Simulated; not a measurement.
# NiRh2S4, LDA: a self-consistent calculation at fixed positions

Program: an electronic-structure code (development build), plane waves with its own PAW datasets. The cell is a known structure type with other elements put in, then strained and with its atoms displaced. It was generated, and needn't be a real material.

## Input

Lengths are in Å, energies in eV and positions fractional. Keys for the starting density, mixing and convergence are left out.

```yaml
crystal:
  lattice:
    - [0.000889, 3.455798, 0.006168]
    - [5.983194, 0.001531, -0.007054]
    - [-2.783232, 1.718028, -5.154258]
  atoms:
    - { symbol: Ni, position: [0.056458, 0.008747, 0.99832], spin: 2, spin_axis: [0.17267, 0.40161, 0.89939] }
    - { symbol: Rh, position: [0.226846, 0.722818, 0.492611], spin: 1, spin_axis: [-0.40743, 0.65725, 0.63405] }
    - { symbol: Rh, position: [0.834519, 0.299349, 0.566568], spin: 1, spin_axis: [-0.02968, -0.12153, 0.99214] }
    - { symbol: S, position: [0.42257, 0.949234, 0.24807] }
    - { symbol: S, position: [0.658902, 0.045161, 0.738365] }
    - { symbol: S, position: [0.835346, 0.435133, 0.200708] }
    - { symbol: S, position: [0.020298, 0.541194, 0.82178] }
kpoints:
  mp_grid: { grid: [6, 4, 4], shift: [0.0, 0.0, 0.0] }
magnetization:
  noncollinear: true
  spin_orbit: false
scf:
  occupations: { method: fermi_dirac }
hamiltonian:
  pseudopotentials: { kind: paw }
  xc: lda
basis:
  ecutwfc: 420
```

## Result

- Free energy: -21809.1740 eV per cell, -3115.5963 eV per atom (its zero depends on the PAW datasets)
- Energy extrapolated to zero smearing: -21809.0947 eV per cell
- Valence electrons: 76
- k-points at the start of the run: 96
- Spin: spinor wavefunctions, with every site's spin moment under 0.01 μB

Electrons near each atom are the smooth valence density's integral over a sphere (radii in Å: Ni 1.38, Rh 1.40, S 1.32). The spheres may overlap, only waves up to 11 Å⁻¹ are summed, and the values aren't ionic charges.

| Atom | Electrons |
|---|---|
| Ni 1 | 17.86 |
| Rh 2 | 16.37 |
| Rh 3 | 16.94 |
| S 4 | 5.34 |
| S 5 | 5.57 |
| S 6 | 5.32 |
| S 7 | 6.11 |

Long-wave Fourier components of the smooth valence density, as its integral over the cell times exp(-iG·r), in electrons:

| h k l | d, Å | Re | Im |
|---|---|---|---|
| 0 1 0 | 5.269 | 9.47 | -0.88 |
| 0 0 1 | 5.161 | -8.17 | 5.05 |
| 0 1 -1 | 5.082 | 13.0 | -1.05 |
| 1 0 0 | 3.280 | 20.9 | -3.21 |
| 1 0 1 | 3.273 | 2.46 | 2.41 |
| 0 1 1 | 3.037 | 21.2 | -3.07 |
| 1 1 0 | 2.993 | 24.5 | -11.0 |
| 1 -1 1 | 2.991 | 27.3 | -10.4 |
| 0 2 -1 | 2.989 | 29.7 | -0.98 |
| 0 1 -2 | 2.930 | 17.7 | 1.65 |
| 0 2 0 | 2.634 | 2.30 | 1.58 |
| 1 -1 0 | 2.615 | -13.3 | -1.87 |
| 1 1 1 | 2.609 | -6.39 | -0.24 |
| 0 0 2 | 2.580 | 21.5 | -5.84 |

This state isn't known to be the ground state.
